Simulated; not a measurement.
# Nd4CrVZn10, PBE: a self-consistent calculation at fixed positions

Program: an electronic-structure code (development build), plane waves with its own PAW datasets. The cell is a crystal's, with a point defect. It was generated, and needn't be a real material.

## Input

Lengths are in Å, energies in eV and positions fractional. Keys for the starting density, mixing and convergence are left out.

```yaml
crystal:
  lattice:
    - [4.32243, 0.018594, 0.013594]
    - [2.126716, -7.862527, -0.051008]
    - [-0.027699, -0.063484, -8.775217]
  atoms:
    - { symbol: Nd, position: [0.805385, 0.416139, 0.766073] }
    - { symbol: Nd, position: [0.226941, 0.60099, 0.251011] }
    - { symbol: Nd, position: [0.894238, 0.022241, 0.02309] }
    - { symbol: Nd, position: [0.962253, 0.035298, 0.530859] }
    - { symbol: Cr, position: [0.455965, 0.103406, 0.728578] }
    - { symbol: V, position: [0.572323, 0.915443, 0.252659] }
    - { symbol: Zn, position: [0.149079, 0.607763, 0.889577] }
    - { symbol: Zn, position: [0.849509, 0.37489, 0.389671] }
    - { symbol: Zn, position: [0.837258, 0.346852, 0.125074] }
    - { symbol: Zn, position: [0.179308, 0.638409, 0.623521] }
    - { symbol: Zn, position: [0.319728, 0.317729, 0.99629] }
    - { symbol: Zn, position: [0.67031, 0.680808, 0.463727] }
    - { symbol: Zn, position: [0.652124, 0.692921, 0.032556] }
    - { symbol: Zn, position: [0.335002, 0.332879, 0.493384] }
    - { symbol: Zn, position: [0.601996, 0.789326, 0.767172] }
    - { symbol: Zn, position: [0.372168, 0.203225, 0.263201] }
kpoints:
  mp_grid: { grid: [4, 3, 2], shift: [0.5, 0.0, 0.5] }
magnetization:
  spin_polarized: false
scf:
  occupations: { method: fermi_dirac }
  lower_state_search: "off"
hamiltonian:
  pseudopotentials: { kind: paw }
  xc: pbe
basis:
  ecutwfc: 420
```

## Result

- Free energy: -68796.3055 eV per cell, -4299.7691 eV per atom (its zero depends on the PAW datasets)
- Energy extrapolated to zero smearing: -68795.1790 eV per cell
- Valence electrons: 203
- k-points at the start of the run: 12
- Spin: not polarised

Electrons near each atom are the smooth valence density's integral over a sphere (radii in Å: Nd 1.40, Cr 1.40, V 1.40, Zn 1.40). The spheres may overlap, only waves up to 11 Å⁻¹ are summed, and the values aren't ionic charges.

| Atom | Electrons |
|---|---|
| Nd 1 | 11.65 |
| Nd 2 | 11.63 |
| Nd 3 | 11.62 |
| Nd 4 | 11.57 |
| Cr 5 | 13.20 |
| V 6 | 12.12 |
| Zn 7 | 11.61 |
| Zn 8 | 11.74 |
| Zn 9 | 11.60 |
| Zn 10 | 11.46 |
| Zn 11 | 11.60 |
| Zn 12 | 11.46 |
| Zn 13 | 11.50 |
| Zn 14 | 11.68 |
| Zn 15 | 11.40 |
| Zn 16 | 11.71 |

Long-wave Fourier components of the smooth valence density, as its integral over the cell times exp(-iG·r), in electrons:

| h k l | d, Å | Re | Im |
|---|---|---|---|
| 0 0 1 | 8.774 | -0.43 | -3.76 |
| 0 1 0 | 7.871 | -19.0 | -5.81 |
| 0 1 1 | 5.902 | -12.5 | 2.28 |
| 0 1 -1 | 5.817 | 11.5 | 1.70 |
| 0 0 2 | 4.387 | -0.10 | -1.81 |
| 1 0 0 | 4.177 | -12.8 | 6.44 |
| 1 1 0 | 4.159 | -26.7 | 5.46 |
| 0 2 0 | 3.936 | -13.1 | -8.02 |
| 0 1 2 | 3.856 | -11.4 | -15.1 |
| 0 1 -2 | 3.809 | -8.32 | 8.19 |
| 1 0 -1 | 3.786 | -3.17 | 3.34 |
| 1 1 -1 | 3.761 | 3.81 | 1.89 |
| 1 0 1 | 3.757 | 4.37 | 5.97 |
| 1 1 1 | 3.755 | -7.22 | 3.16 |

This state isn't known to be the ground state.
